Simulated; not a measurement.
# Se4Tm2, r2SCAN +U: a self-consistent calculation at fixed positions

Program: an electronic-structure code (development build), plane waves with its own PAW datasets. The cell is a known structure type with other elements put in, then strained and with its atoms displaced. It was generated, and needn't be a real material.

## Input

Lengths are in Å, energies in eV and positions fractional. Keys for the starting density, mixing and convergence are left out.

```yaml
crystal:
  lattice:
    - [4.193362, -0.031591, 0.021792]
    - [-0.031591, 4.126274, -0.005858]
    - [0.043891, -0.011798, 8.243773]
  atoms:
    - { symbol: Se, position: [0.999083, 0.007893, 0.029138] }
    - { symbol: Se, position: [0.508414, 0.456671, 0.00273] }
    - { symbol: Se, position: [0.506104, 0.989, 0.592685] }
    - { symbol: Se, position: [0.013637, 0.50819, 0.364702] }
    - { symbol: Tm, position: [0.452695, 0.043698, 0.2978] }
    - { symbol: Tm, position: [0.037509, 0.50457, 0.747368] }
kpoints:
  mp_grid: { grid: [4, 4, 3], shift: [0.0, 0.0, 0.0] }
magnetization:
  spin_polarized: false
scf:
  occupations: { method: fermi_dirac }
hamiltonian:
  pseudopotentials: { kind: paw }
  xc: r2scan
  hubbard:
    projectors: all-electron-ortho-atomic
    sites: [{ species: Tm, l: f, u_eff: 5.09 }]
total_charge: 2
basis:
  ecutwfc: 500
```

## Result

- Free energy: -47782.6444 eV per cell, -7963.7741 eV per atom (its zero depends on the PAW datasets)
- Energy extrapolated to zero smearing: -47782.5409 eV per cell
- Valence electrons: 108
- k-points at the start of the run: 26
- Spin: not polarised

Electrons near each atom are the smooth valence density's integral over a sphere (radii in Å: Se 1.40, Tm 1.40). The spheres may overlap, only waves up to 11 Å⁻¹ are summed, and the values aren't ionic charges.

| Atom | Electrons |
|---|---|
| Se 1 | 14.70 |
| Se 2 | 14.71 |
| Se 3 | 14.93 |
| Se 4 | 14.83 |
| Tm 5 | 20.69 |
| Tm 6 | 20.45 |

Eigenvalues of the Hubbard occupation matrices (for one spin):

- Tm 5 4f: 0.11 1.00 1.00 1.00 1.00 1.00 1.00
- Tm 6 4f: 0.16 1.00 1.00 1.00 1.00 1.00 1.00

Long-wave Fourier components of the smooth valence density, as its integral over the cell times exp(-iG·r), in electrons:

| h k l | d, Å | Re | Im |
|---|---|---|---|
| 0 0 1 | 8.243 | 0.49 | -5.10 |
| 1 0 0 | 4.193 | 0.16 | -9.53 |
| 0 1 0 | 4.126 | -0.14 | -6.92 |
| 0 0 2 | 4.122 | -5.00 | 5.66 |
| 1 0 1 | 3.753 | 4.83 | 17.4 |
| 1 0 -1 | 3.721 | 8.52 | -12.1 |
| 0 1 -1 | 3.694 | -1.44 | 15.7 |
| 0 1 1 | 3.686 | -11.8 | -22.8 |
| 1 -1 0 | 2.963 | -28.7 | -6.53 |
| 1 0 2 | 2.955 | -5.40 | 16.5 |
| 1 0 -2 | 2.924 | -12.9 | 0.11 |
| 0 1 -2 | 2.920 | 6.26 | 14.8 |
| 1 1 0 | 2.919 | -30.4 | 6.65 |
| 0 1 2 | 2.912 | 10.6 | -15.0 |

This state isn't known to be the ground state.
